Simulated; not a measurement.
# Ga8RuU2, a composed functional: a self-consistent calculation at fixed positions

Program: an electronic-structure code (development build), plane waves with its own PAW datasets. The cell matches entry 1527454 of the Crystallography Open Database, at 1.018 times its volume per atom.

## Input

Lengths are in Å, energies in eV and positions fractional. Keys for the starting density, mixing and convergence are left out.

```yaml
crystal:
  lattice:
    - [4.31786, 0.0, 0.0]
    - [0.0, 4.31786, 0.0]
    - [0.0, 0.0, 11.123299]
  atoms:
    - { symbol: Ga, position: [0.0, 0.5, 0.882] }
    - { symbol: Ga, position: [0.5, 0.0, 0.882] }
    - { symbol: Ga, position: [0.0, 0.5, 0.118] }
    - { symbol: Ga, position: [0.5, 0.0, 0.118] }
    - { symbol: Ga, position: [0.0, 0.5, 0.5] }
    - { symbol: Ga, position: [0.5, 0.0, 0.5] }
    - { symbol: Ru, position: [0.0, 0.0, 0.0] }
    - { symbol: U, position: [0.0, 0.0, 0.6921] }
    - { symbol: U, position: [0.0, 0.0, 0.3079] }
    - { symbol: Ga, position: [0.5, 0.5, 0.704] }
    - { symbol: Ga, position: [0.5, 0.5, 0.296] }
kpoints:
  mp_grid: { grid: [4, 4, 2], shift: [0.5, 0.5, 0.5] }
magnetization:
  spin_polarized: false
scf:
  occupations: { method: fermi_dirac }
  lower_state_search: standard
hamiltonian:
  pseudopotentials: { kind: paw }
  xc: { exchange: r2scan, correlation: pbe }
basis:
  ecutwfc: 500
```

## Result

- Free energy: -64403.9058 eV per cell, -5854.9005 eV per atom (its zero depends on the PAW datasets)
- Energy extrapolated to zero smearing: -64403.7136 eV per cell
- Valence electrons: 148
- k-points at the start of the run: 3
- Spin: not polarised

Electrons near each atom are the smooth valence density's integral over a sphere (radii in Å: Ga 1.40, Ru 1.40, U 1.40). The spheres may overlap, only waves up to 11 Å⁻¹ are summed, and the values aren't ionic charges.

| Atom | Electrons |
|---|---|
| Ga 1 | 12.18 |
| Ga 2 | 12.18 |
| Ga 3 | 12.18 |
| Ga 4 | 12.18 |
| Ga 5 | 12.01 |
| Ga 6 | 12.01 |
| Ru 7 | 15.49 |
| U 8 | 10.82 |
| U 9 | 10.82 |
| Ga 10 | 12.03 |
| Ga 11 | 12.03 |

Long-wave Fourier components of the smooth valence density, as the integral over the cell of the density times exp(-iG·r), in electrons:

| h k l | d, Å | Re | Im |
|---|---|---|---|
| 0 0 1 | 11.123 | 10.9 | 0.00 |
| 0 0 2 | 5.562 | 5.96 | 0.00 |
| 0 1 0 | 4.318 | 8.42 | 0.00 |
| 1 0 0 | 4.318 | 8.42 | 0.00 |
| 0 1 1 | 4.025 | 12.3 | 0.00 |
| 0 1 -1 | 4.025 | 12.3 | 0.00 |
| 1 0 1 | 4.025 | 12.3 | 0.00 |
| 1 0 -1 | 4.025 | 12.3 | 0.00 |
| 0 0 3 | 3.708 | -4.75 | 0.00 |
| 0 1 2 | 3.411 | 17.4 | 0.00 |
| 0 1 -2 | 3.411 | 17.4 | 0.00 |
| 1 0 2 | 3.411 | 17.4 | 0.00 |
| 1 0 -2 | 3.411 | 17.4 | 0.00 |
| 1 1 0 | 3.053 | -16.0 | 0.00 |

This state isn't known to be the ground state.
